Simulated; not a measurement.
# Ni8Ce2Cd2, PBE: a self-consistent calculation at fixed positions

Program: an electronic-structure code (development build), plane waves with its own PAW datasets. The cell is disordered. It was generated, and needn't be a real material.

## Input

Lengths are in Å, energies in eV and positions fractional. Keys for the starting density, mixing and convergence are left out.

```yaml
crystal:
  lattice:
    - [4.88747, -0.101083, 0.784219]
    - [0.581092, 5.530304, 0.840099]
    - [0.542624, 0.176641, 6.730886]
  atoms:
    - { symbol: Ni, position: [0.14353, 0.342557, 0.417533] }
    - { symbol: Ni, position: [0.789779, 0.160861, 0.971409] }
    - { symbol: Ni, position: [0.734913, 0.732383, 0.515118] }
    - { symbol: Ni, position: [0.19928, 0.942487, 0.897161] }
    - { symbol: Ni, position: [0.845475, 0.108009, 0.34132] }
    - { symbol: Ni, position: [0.157249, 0.312131, 0.036011] }
    - { symbol: Ni, position: [0.573584, 0.463092, 0.256071] }
    - { symbol: Ni, position: [0.475588, 0.595489, 0.944461] }
    - { symbol: Ce, position: [0.386602, 0.935123, 0.268351] }
    - { symbol: Ce, position: [0.514486, 0.296953, 0.663848] }
    - { symbol: Cd, position: [0.988909, 0.665673, 0.18325] }
    - { symbol: Cd, position: [0.124209, 0.701487, 0.665281] }
kpoints:
  mp_grid: { grid: [4, 3, 3], shift: [0.5, 0.5, 0.0] }
magnetization:
  spin_polarized: false
scf:
  occupations: { method: fermi_dirac }
  lower_state_search: "off"
hamiltonian:
  pseudopotentials: { kind: paw }
  xc: pbe
basis:
  ecutwfc: 420
```

## Result

- Free energy: -76374.3153 eV per cell, -6364.5263 eV per atom (its zero depends on the PAW datasets)
- Energy extrapolated to zero smearing: -76374.1322 eV per cell
- Valence electrons: 208
- k-points at the start of the run: 18
- Spin: not polarised

Electrons near each atom are the smooth valence density's integral over a sphere (radii in Å: Ni 1.38, Ce 1.40, Cd 1.40). The spheres may overlap, only waves up to 11 Å⁻¹ are summed, and the values aren't ionic charges.

| Atom | Electrons |
|---|---|
| Ni 1 | 17.91 |
| Ni 2 | 17.73 |
| Ni 3 | 17.92 |
| Ni 4 | 18.08 |
| Ni 5 | 18.05 |
| Ni 6 | 18.09 |
| Ni 7 | 18.05 |
| Ni 8 | 17.84 |
| Ce 9 | 9.67 |
| Ce 10 | 9.66 |
| Cd 11 | 19.41 |
| Cd 12 | 19.06 |

Long-wave Fourier components of the smooth valence density, as its integral over the cell times exp(-iG·r), in electrons:

| h k l | d, Å | Re | Im |
|---|---|---|---|
| 0 0 1 | 6.475 | 13.2 | -24.8 |
| 0 1 0 | 5.517 | -18.3 | 1.36 |
| 1 0 0 | 4.800 | 19.8 | -6.99 |
| 0 1 1 | 4.586 | -13.9 | -1.10 |
| 1 0 1 | 4.346 | 15.4 | -25.1 |
| 0 1 -1 | 3.897 | 23.0 | -23.0 |
| 1 1 0 | 3.744 | 19.7 | 6.56 |
| 1 1 1 | 3.734 | 27.8 | -1.59 |
| 1 -1 0 | 3.510 | 13.5 | 9.28 |
| 1 0 -1 | 3.502 | -23.9 | -9.82 |
| 0 0 2 | 3.237 | 18.1 | 18.7 |
| 1 -1 1 | 3.164 | 5.59 | -9.02 |
| 0 1 2 | 3.016 | 28.6 | 8.56 |
| 1 -1 -1 | 3.013 | -18.2 | 11.6 |

This state isn't known to be the ground state.
